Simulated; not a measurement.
# CuBiI2, PBE with spin-orbit coupling: a self-consistent calculation at fixed positions

Program: an electronic-structure code (development build), plane waves with its own PAW datasets. The cell is a known structure type with other elements put in, then strained and with its atoms displaced. It was generated, and needn't be a real material.

## Input

Lengths are in Å, energies in eV and positions fractional. Keys for the starting density, mixing and convergence are left out.

```yaml
crystal:
  lattice:
    - [1.3304, -4.311585, 0.039484]
    - [-0.037061, 2.387354, -3.821501]
    - [6.310418, 4.335285, 0.048423]
  atoms:
    - { symbol: Cu, position: [0.01969, 0.016692, 0.004176], spin: 1, spin_axis: [0.82422, 0.56624, 0.00632] }
    - { symbol: Bi, position: [0.477961, 0.486791, 0.496202] }
    - { symbol: I, position: [0.256194, 0.755052, 0.78307] }
    - { symbol: I, position: [0.752088, 0.264443, 0.215692] }
kpoints:
  mp_grid: { grid: [5, 5, 3], shift: [0.5, 0.0, 0.5] }
magnetization:
  noncollinear: true
  spin_orbit: true
scf:
  occupations: { method: fermi_dirac }
hamiltonian:
  pseudopotentials: { kind: paw_fr }
  xc: pbe
basis:
  ecutwfc: 420
```

## Result

- Free energy: -34095.2940 eV per cell, -8523.8235 eV per atom (its zero depends on the PAW datasets)
- Energy extrapolated to zero smearing: -34095.2882 eV per cell
- Valence electrons: 68
- k-points at the start of the run: 75
- Spin: spinor wavefunctions, with every site's spin moment under 0.01 μB

Electrons near each atom are the smooth valence density's integral over a sphere (radii in Å: Cu 1.40, Bi 1.40, I 1.40). The spheres may overlap, only waves up to 11 Å⁻¹ are summed, and the values aren't ionic charges.

| Atom | Electrons |
|---|---|
| Cu 1 | 18.07 |
| Bi 2 | 12.79 |
| I 3 | 15.05 |
| I 4 | 15.04 |

Long-wave Fourier components of the smooth valence density, as its integral over the cell times exp(-iG·r), in electrons:

| h k l | d, Å | Re | Im |
|---|---|---|---|
| 0 0 1 | 7.210 | 11.3 | -0.75 |
| 1 -1 -1 | 3.859 | 2.04 | -0.32 |
| 0 1 0 | 3.807 | 5.38 | -2.43 |
| 1 0 0 | 3.800 | 5.80 | -3.31 |
| 1 -1 0 | 3.697 | 1.75 | -0.60 |
| 1 0 -1 | 3.647 | 2.11 | 0.23 |
| 0 1 1 | 3.621 | 2.03 | 0.26 |
| 0 0 2 | 3.605 | 3.84 | -0.54 |
| 1 -1 -2 | 3.168 | 42.8 | 1.11 |
| 0 1 -1 | 3.160 | 43.6 | -2.01 |
| 1 0 1 | 3.135 | 43.3 | -1.34 |
| 1 -1 1 | 2.916 | 1.80 | -1.46 |
| 1 0 -2 | 2.892 | -1.04 | -1.45 |
| 0 1 2 | 2.862 | -0.76 | -2.83 |

This state isn't known to be the ground state.
